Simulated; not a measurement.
# Tl4Hg4, PBE: a self-consistent calculation at fixed positions

Program: an electronic-structure code (development build), plane waves with its own PAW datasets. The cell is strained, with displaced atoms. It was generated, and needn't be a real material.

## Input

Lengths are in Å, energies in eV and positions fractional. Keys for the starting density, mixing and convergence are left out.

```yaml
crystal:
  lattice:
    - [7.323318, 0.155544, 0.075346]
    - [0.155544, 7.676078, -0.190863]
    - [0.037673, -0.095431, 3.74814]
  atoms:
    - { symbol: Tl, position: [0.263442, 0.310098, 0.514126] }
    - { symbol: Tl, position: [0.279473, 0.774753, 0.510387] }
    - { symbol: Tl, position: [0.729527, 0.266415, 0.55899] }
    - { symbol: Tl, position: [0.777615, 0.753989, 0.484419] }
    - { symbol: Hg, position: [0.01547, 0.084906, 0.086794] }
    - { symbol: Hg, position: [0.010737, 0.478939, 0.047484] }
    - { symbol: Hg, position: [0.50265, 0.005926, 0.036592] }
    - { symbol: Hg, position: [0.466299, 0.471145, 0.110207] }
kpoints:
  mp_grid: { grid: [3, 3, 5], shift: [0.5, 0.5, 0.5] }
magnetization:
  spin_polarized: false
scf:
  occupations: { method: fermi_dirac }
  lower_state_search: "off"
hamiltonian:
  pseudopotentials: { kind: paw }
  xc: pbe
basis:
  ecutwfc: 420
```

## Result

- Free energy: -101028.7951 eV per cell, -12628.5994 eV per atom (its zero depends on the PAW datasets)
- Energy extrapolated to zero smearing: -101028.7355 eV per cell
- Valence electrons: 132
- k-points at the start of the run: 23
- Spin: not polarised

Electrons near each atom are the smooth valence density's integral over a sphere (radii in Å: Tl 1.40, Hg 1.40). The spheres may overlap, only waves up to 11 Å⁻¹ are summed, and the values aren't ionic charges.

| Atom | Electrons |
|---|---|
| Tl 1 | 11.47 |
| Tl 2 | 11.24 |
| Tl 3 | 11.29 |
| Tl 4 | 11.19 |
| Hg 5 | 18.56 |
| Hg 6 | 18.61 |
| Hg 7 | 18.55 |
| Hg 8 | 18.73 |

Long-wave Fourier components of the smooth valence density, as its integral over the cell times exp(-iG·r), in electrons:

| h k l | d, Å | Re | Im |
|---|---|---|---|
| 0 1 0 | 7.663 | -5.48 | -15.1 |
| 1 0 0 | 7.317 | -2.29 | -6.58 |
| 1 1 0 | 5.408 | -3.82 | -0.25 |
| 1 -1 0 | 5.184 | -1.53 | 10.0 |
| 0 2 0 | 3.832 | 18.6 | 5.75 |
| 0 0 1 | 3.744 | 18.8 | -20.9 |
| 2 0 0 | 3.659 | 24.2 | 5.81 |
| 1 2 0 | 3.455 | 0.90 | -19.7 |
| 0 1 -1 | 3.434 | 4.46 | -14.1 |
| 1 0 1 | 3.363 | -0.85 | -3.52 |
| 2 1 0 | 3.357 | -4.89 | -17.3 |
| 1 -2 0 | 3.337 | -10.6 | 6.82 |
| 1 0 -1 | 3.304 | 6.24 | -3.35 |
| 0 1 1 | 3.298 | 0.10 | -8.03 |

This state isn't known to be the ground state.
